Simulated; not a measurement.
# Ba6Sn2O2, a composed functional: a self-consistent calculation at fixed positions

Program: an electronic-structure code (development build), plane waves with its own PAW datasets. The cell is a slab in vacuum. It was generated, and needn't be a real material.

## Input

Lengths are in Å, energies in eV and positions fractional. Keys for the starting density, mixing and convergence are left out.

```yaml
crystal:
  lattice:
    - [7.785235, 0.0, 0.0]
    - [-0.110998, 7.930848, 0.0]
    - [0.0, 0.0, 12.776482]
  atoms:
    - { symbol: Ba, position: [0.376952, 0.35258, 0.08865] }
    - { symbol: Ba, position: [0.868191, 0.899979, 0.102798] }
    - { symbol: Ba, position: [0.637259, 0.615138, 0.290059] }
    - { symbol: Ba, position: [0.6516, 0.117786, 0.307778] }
    - { symbol: Ba, position: [0.147216, 0.117649, 0.313611] }
    - { symbol: Ba, position: [0.133302, 0.619339, 0.291633] }
    - { symbol: Sn, position: [0.377455, 0.853946, 0.095958] }
    - { symbol: Sn, position: [0.88675, 0.359563, 0.094315] }
    - { symbol: O, position: [0.398329, 0.365567, 0.306026] }
    - { symbol: O, position: [0.895189, 0.886646, 0.298965] }
kpoints:
  mp_grid: { grid: [3, 3, 1], shift: [0.5, 0.5, 0.0] }
magnetization:
  spin_polarized: false
scf:
  occupations: { method: fermi_dirac, width: 0.1198 }
  lower_state_search: "off"
hamiltonian:
  pseudopotentials: { kind: paw }
  xc: { exchange: { pbe: 0.5, b88: 0.5 }, correlation: pbesol }
basis:
  ecutwfc: 420
```

## Result

- Free energy: -49064.8780 eV per cell, -4906.4878 eV per atom (its zero depends on the PAW datasets)
- Energy extrapolated to zero smearing: -49064.7775 eV per cell
- Valence electrons: 100
- k-points at the start of the run: 5
- Spin: not polarised

Electrons near each atom are the smooth valence density's integral over a sphere (radii in Å: Ba 1.40, Sn 1.40, O 0.95). The spheres may overlap, only waves up to 11 Å⁻¹ are summed, and the values aren't ionic charges.

| Atom | Electrons |
|---|---|
| Ba 1 | 7.33 |
| Ba 2 | 7.38 |
| Ba 3 | 7.38 |
| Ba 4 | 7.38 |
| Ba 5 | 7.38 |
| Ba 6 | 7.37 |
| Sn 7 | 12.16 |
| Sn 8 | 12.17 |
| O 9 | 5.53 |
| O 10 | 5.58 |

Long-wave Fourier components of the smooth valence density, as the integral over the cell of the density times exp(-iG·r), in electrons:

| h k l | d, Å | Re | Im |
|---|---|---|---|
| 0 0 1 | 12.777 | 22.5 | -72.4 |
| 0 1 0 | 7.931 | 1.86 | -2.03 |
| 1 0 0 | 7.785 | 0.46 | 0.14 |
| 0 1 1 | 6.738 | -1.00 | -1.10 |
| 0 1 -1 | 6.738 | -0.16 | 1.47 |
| 1 0 1 | 6.648 | 0.57 | -0.71 |
| 1 0 -1 | 6.648 | -0.75 | 0.53 |
| 0 0 2 | 6.388 | -19.2 | -12.2 |
| 1 -1 0 | 5.595 | 1.20 | 2.48 |
| 1 1 0 | 5.517 | 3.40 | 1.04 |
| 1 -1 1 | 5.125 | -11.4 | -1.20 |
| 1 -1 -1 | 5.125 | -13.0 | 8.74 |
| 1 1 1 | 5.065 | 5.65 | -14.6 |
| 1 1 -1 | 5.065 | -4.35 | -9.33 |

This state isn't known to be the ground state.
